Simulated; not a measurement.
# Br4Se4, a composed functional: a self-consistent calculation at fixed positions

Program: an electronic-structure code (development build), plane waves with its own PAW datasets. The cell is a known structure type with other elements put in, then strained and with its atoms displaced. It was generated, and needn't be a real material.

## Input

Lengths are in Å, energies in eV and positions fractional. Keys for the starting density, mixing and convergence are left out.

```yaml
crystal:
  lattice:
    - [-13.856129, -0.053835, 0.160206]
    - [-0.044689, -3.291593, 2.660079]
    - [-0.0176, 3.419069, 2.825057]
  atoms:
    - { symbol: Br, position: [0.835284, 0.925101, 0.018041] }
    - { symbol: Br, position: [0.1594, 0.086691, 0.982322] }
    - { symbol: Br, position: [0.651826, 0.452789, 0.549977] }
    - { symbol: Br, position: [0.322197, 0.557286, 0.462218] }
    - { symbol: Se, position: [0.959326, 0.200535, 0.429599] }
    - { symbol: Se, position: [0.051421, 0.416011, 0.163855] }
    - { symbol: Se, position: [0.549617, 0.660106, 0.909273] }
    - { symbol: Se, position: [0.462097, 0.920939, 0.668462] }
kpoints:
  mp_grid: { grid: [2, 4, 4], shift: [0.0, 0.0, 0.0] }
magnetization:
  spin_polarized: false
scf:
  occupations: { method: fermi_dirac, width: 0.0209 }
  lower_state_search: "off"
hamiltonian:
  pseudopotentials: { kind: paw }
  xc:
    exchange: { pbe: { weight: 1.0, kappa: 0.796, mu: 0.1174 } }
    correlation: pbesol
basis:
  ecutwfc: 420
```

## Result

- Free energy: -32612.9766 eV per cell, -4076.6221 eV per atom (its zero depends on the PAW datasets)
- Energy extrapolated to zero smearing: -32612.9766 eV per cell
- Valence electrons: 92
- k-points at the start of the run: 20
- Spin: not polarised

Electrons near each atom are the smooth valence density's integral over a sphere (radii in Å: Br 1.40, Se 1.40). The spheres may overlap, only waves up to 11 Å⁻¹ are summed, and the values aren't ionic charges.

| Atom | Electrons |
|---|---|
| Br 1 | 5.95 |
| Br 2 | 6.32 |
| Br 3 | 6.21 |
| Br 4 | 5.96 |
| Se 5 | 15.11 |
| Se 6 | 15.56 |
| Se 7 | 15.43 |
| Se 8 | 15.16 |

Long-wave Fourier components of the smooth valence density, as its integral over the cell times exp(-iG·r), in electrons:

| h k l | d, Å | Re | Im |
|---|---|---|---|
| 1 0 0 | 13.853 | 0.11 | -0.33 |
| 2 0 0 | 6.926 | 38.3 | -4.34 |
| 3 0 0 | 4.618 | -1.05 | 2.08 |
| 0 0 1 | 4.346 | -0.22 | 1.91 |
| 1 0 1 | 4.162 | -3.04 | -32.9 |
| 0 1 0 | 4.146 | -3.32 | -1.64 |
| 1 0 -1 | 4.132 | 2.44 | 33.5 |
| 1 1 0 | 3.998 | -5.03 | -33.2 |
| 1 -1 0 | 3.947 | -1.14 | 33.5 |
| 2 0 1 | 3.703 | -3.68 | -15.1 |
| 2 0 -1 | 3.660 | 0.66 | -19.1 |
| 2 1 0 | 3.594 | -0.49 | 15.1 |
| 2 -1 0 | 3.522 | -0.57 | 18.6 |
| 4 0 0 | 3.463 | 12.0 | -4.49 |

This state isn't known to be the ground state.
